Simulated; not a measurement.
# ReO6MgSr2, r2SCAN: a self-consistent calculation at fixed positions

Program: an electronic-structure code (development build), plane waves with its own PAW datasets. The cell is disordered. It was generated, and needn't be a real material.

## Input

Lengths are in Å, energies in eV and positions fractional. Keys for the starting density, mixing and convergence are left out.

```yaml
crystal:
  lattice:
    - [5.162695, -0.753227, -0.876921]
    - [0.066951, 5.705121, 0.725057]
    - [-0.595719, 0.024587, 4.687694]
  atoms:
    - { symbol: Re, position: [0.3831, 0.50498, 0.864331] }
    - { symbol: O, position: [0.098036, 0.758872, 0.635483] }
    - { symbol: O, position: [0.047143, 0.187836, 0.493811] }
    - { symbol: O, position: [0.923306, 0.433977, 0.903897] }
    - { symbol: O, position: [0.122433, 0.26157, 0.165961] }
    - { symbol: Mg, position: [0.265082, 0.038017, 0.921777] }
    - { symbol: O, position: [0.126131, 0.67522, 0.039138] }
    - { symbol: O, position: [0.264794, 0.532885, 0.37016] }
    - { symbol: Sr, position: [0.797849, 0.88379, 0.147381] }
    - { symbol: Sr, position: [0.58321, 0.230295, 0.496341] }
kpoints:
  mp_grid: { grid: [4, 3, 4], shift: [0.0, 0.0, 0.0] }
magnetization:
  spin_polarized: false
scf:
  occupations: { method: fermi_dirac }
  lower_state_search: "off"
hamiltonian:
  pseudopotentials: { kind: paw }
  xc: r2scan
basis:
  ecutwfc: 500
```

## Result

- Free energy: -23309.5315 eV per cell, -2330.9532 eV per atom (its zero depends on the PAW datasets)
- Energy extrapolated to zero smearing: -23309.4160 eV per cell
- Valence electrons: 81
- k-points at the start of the run: 26
- Spin: not polarised

Electrons near each atom are the smooth valence density's integral over a sphere (radii in Å: Re 1.40, O 0.95, Mg 1.40, Sr 1.40). The spheres may overlap, only waves up to 11 Å⁻¹ are summed, and the values aren't ionic charges.

| Atom | Electrons |
|---|---|
| Re 1 | 13.40 |
| O 2 | 5.56 |
| O 3 | 5.60 |
| O 4 | 5.49 |
| O 5 | 5.57 |
| Mg 6 | 9.44 |
| O 7 | 5.58 |
| O 8 | 5.53 |
| Sr 9 | 8.19 |
| Sr 10 | 8.23 |

Long-wave Fourier components of the smooth valence density, as its integral over the cell times exp(-iG·r), in electrons:

| h k l | d, Å | Re | Im |
|---|---|---|---|
| 0 1 0 | 5.662 | -8.24 | -5.52 |
| 1 0 0 | 5.030 | 7.78 | -21.1 |
| 0 0 1 | 4.507 | 11.5 | 4.06 |
| 1 -1 0 | 4.006 | 3.80 | 4.01 |
| 1 0 -1 | 3.935 | -5.19 | -1.70 |
| 0 1 1 | 3.692 | -4.28 | 1.90 |
| 1 1 0 | 3.555 | 4.70 | 10.1 |
| 1 -1 -1 | 3.529 | -6.51 | 3.52 |
| 0 1 -1 | 3.381 | -0.83 | 11.5 |
| 1 1 -1 | 2.998 | -10.2 | -12.2 |
| 1 0 1 | 2.975 | 6.41 | -10.4 |
| 0 2 0 | 2.831 | 2.38 | -4.42 |
| 1 -1 1 | 2.646 | 11.4 | -5.13 |
| 1 1 1 | 2.622 | -2.85 | 0.82 |

This state isn't known to be the ground state.
